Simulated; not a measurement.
# ErB2Ir3, a composed functional: a self-consistent calculation at fixed positions

Program: an electronic-structure code (development build), plane waves with its own PAW datasets. The cell is a known structure type with other elements put in, at an estimated volume. It was generated, and needn't be a real material.

## Input

Lengths are in Å, energies in eV and positions fractional. Keys for the starting density, mixing and convergence are left out.

```yaml
crystal:
  lattice:
    - [2.637932, 4.569029, 0.0]
    - [-2.637932, 4.569029, 0.0]
    - [0.0, 0.0, 3.187018]
  atoms:
    - { symbol: Er, position: [0.0, 0.0, 0.0], spin: 3.0 }
    - { symbol: B, position: [0.3333, 0.3334, 0.0] }
    - { symbol: B, position: [0.6666, 0.6667, 0.0] }
    - { symbol: Ir, position: [0.5, 0.5, 0.5], spin: 1.0 }
    - { symbol: Ir, position: [0.5, 0.0, 0.5], spin: 1.0 }
    - { symbol: Ir, position: [0.0, 0.5, 0.5], spin: 1.0 }
kpoints:
  mp_grid: { grid: [4, 4, 6], shift: [0, 0, 0] }
magnetization:
  spin_polarized: true
scf:
  occupations: { method: fermi_dirac }
hamiltonian:
  pseudopotentials: { kind: paw }
  xc: { exchange: pbe, correlation: pbe, exx: { coeff: 0.381 } }
basis:
  ecutwfc: 420
```

## Result

- Free energy: -48203.1247 eV per cell, -8033.8541 eV per atom (its zero depends on the PAW datasets)
- Energy extrapolated to zero smearing: -48203.1228 eV per cell
- Valence electrons: 79
- k-points at the start of the run: 28
- Spin: collinear
- Total spin moment of the cell: about 2.5 μB

Electrons near each atom are the smooth valence density's integral over a sphere (radii in Å: Er 1.40, B 1.15, Ir 1.40). The spheres may overlap, only waves up to 11 Å⁻¹ are summed, and the values aren't ionic charges. The spin moments are the program's own, from other spheres that don't overlap.

| Atom | Electrons | Spin moment, μB |
|---|---|---|
| Er 1 | 19.84 | 3.03 |
| B 2 | 3.20 | -0.01 |
| B 3 | 3.20 | -0.01 |
| Ir 4 | 16.54 | -0.16 |
| Ir 5 | 16.54 | -0.16 |
| Ir 6 | 16.54 | -0.16 |

Long-wave Fourier components of the smooth valence density, as its integral over the cell times exp(-iG·r), in electrons:

| h k l | d, Å | Re | Im |
|---|---|---|---|
| 0 1 0 | 4.569 | 2.32 | 0.00 |
| 1 0 0 | 4.569 | 2.32 | 0.00 |
| 1 1 0 | 4.569 | 2.32 | 0.00 |
| 0 0 1 | 3.187 | -13.8 | 0.00 |
| 1 -1 0 | 2.638 | 6.27 | 0.00 |
| 1 2 0 | 2.638 | 6.28 | 0.00 |
| 2 1 0 | 2.638 | 6.28 | 0.00 |
| 0 1 1 | 2.614 | 20.5 | 0.00 |
| 0 1 -1 | 2.614 | 20.4 | 0.00 |
| 1 0 1 | 2.614 | 20.4 | 0.00 |
| 1 0 -1 | 2.614 | 20.5 | 0.00 |
| 1 1 1 | 2.614 | 20.4 | 0.00 |
| 1 1 -1 | 2.614 | 20.4 | 0.00 |
| 0 2 0 | 2.284 | 32.0 | 0.00 |

This state isn't known to be the ground state. An open f shell has many self-consistent states, and a run often ends in a higher one.
